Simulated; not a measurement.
# V4Co4B4, r2SCAN: a self-consistent calculation at fixed positions

Program: an electronic-structure code (development build), plane waves with its own PAW datasets. The cell is a known structure type with other elements put in, at an estimated volume. It was generated, and needn't be a real material.

## Input

Lengths are in Å, energies in eV and positions fractional. Keys for the starting density, mixing and convergence are left out.

```yaml
crystal:
  lattice:
    - [5.457602, 0.0, 0.0]
    - [0.0, 3.296782, 0.0]
    - [0.0, 0.0, 6.284822]
  atoms:
    - { symbol: V, position: [0.025, 0.25, 0.82161] }
    - { symbol: V, position: [0.475, 0.75, 0.32161] }
    - { symbol: V, position: [0.525, 0.25, 0.67839] }
    - { symbol: V, position: [0.975, 0.75, 0.17839] }
    - { symbol: Co, position: [0.14461, 0.25, 0.4399] }
    - { symbol: Co, position: [0.35539, 0.75, 0.9399] }
    - { symbol: Co, position: [0.64461, 0.25, 0.0601] }
    - { symbol: Co, position: [0.85539, 0.75, 0.5601] }
    - { symbol: B, position: [0.2666, 0.25, 0.1243] }
    - { symbol: B, position: [0.2334, 0.75, 0.6243] }
    - { symbol: B, position: [0.7666, 0.25, 0.3757] }
    - { symbol: B, position: [0.7334, 0.75, 0.8757] }
kpoints:
  mp_grid: { grid: [4, 6, 3], shift: [0.5, 0.5, 0.0] }
magnetization:
  spin_polarized: false
scf:
  occupations: { method: fermi_dirac }
  lower_state_search: "off"
hamiltonian:
  pseudopotentials: { kind: paw }
  xc: r2scan
basis:
  ecutwfc: 500
```

## Result

- Free energy: -32826.7771 eV per cell, -2735.5648 eV per atom (its zero depends on the PAW datasets)
- Energy extrapolated to zero smearing: -32826.6214 eV per cell
- Valence electrons: 132
- k-points at the start of the run: 12
- Spin: not polarised

Electrons near each atom are the smooth valence density's integral over a sphere (radii in Å: V 1.40, Co 1.39, B 1.15). The spheres may overlap, only waves up to 11 Å⁻¹ are summed, and the values aren't ionic charges.

| Atom | Electrons |
|---|---|
| V 1 | 12.68 |
| V 2 | 12.68 |
| V 3 | 12.68 |
| V 4 | 12.68 |
| Co 5 | 17.73 |
| Co 6 | 17.73 |
| Co 7 | 17.73 |
| Co 8 | 17.73 |
| B 9 | 3.15 |
| B 10 | 3.15 |
| B 11 | 3.15 |
| B 12 | 3.15 |

Long-wave Fourier components of the smooth valence density, as its integral over the cell times exp(-iG·r), in electrons:

| h k l | d, Å | Re | Im |
|---|---|---|---|
| 1 0 1 | 4.121 | -16.1 | 0.00 |
| 1 0 -1 | 4.121 | -16.1 | 0.00 |
| 0 0 2 | 3.142 | 16.3 | 0.00 |
| 0 1 1 | 2.920 | 7.22 | 0.00 |
| 0 1 -1 | 2.920 | -7.22 | 0.00 |
| 2 0 0 | 2.729 | 12.9 | 0.00 |
| 1 0 2 | 2.723 | 24.9 | 0.00 |
| 1 0 -2 | 2.723 | -24.9 | 0.00 |
| 1 1 1 | 2.574 | 28.9 | 0.00 |
| 1 1 -1 | 2.574 | 28.9 | 0.00 |
| 1 -1 1 | 2.574 | -28.9 | 0.00 |
| 1 -1 -1 | 2.574 | -28.9 | 0.00 |
| 2 0 1 | 2.503 | -7.70 | 0.00 |
| 2 0 -1 | 2.503 | 7.70 | 0.00 |

This state isn't known to be the ground state.
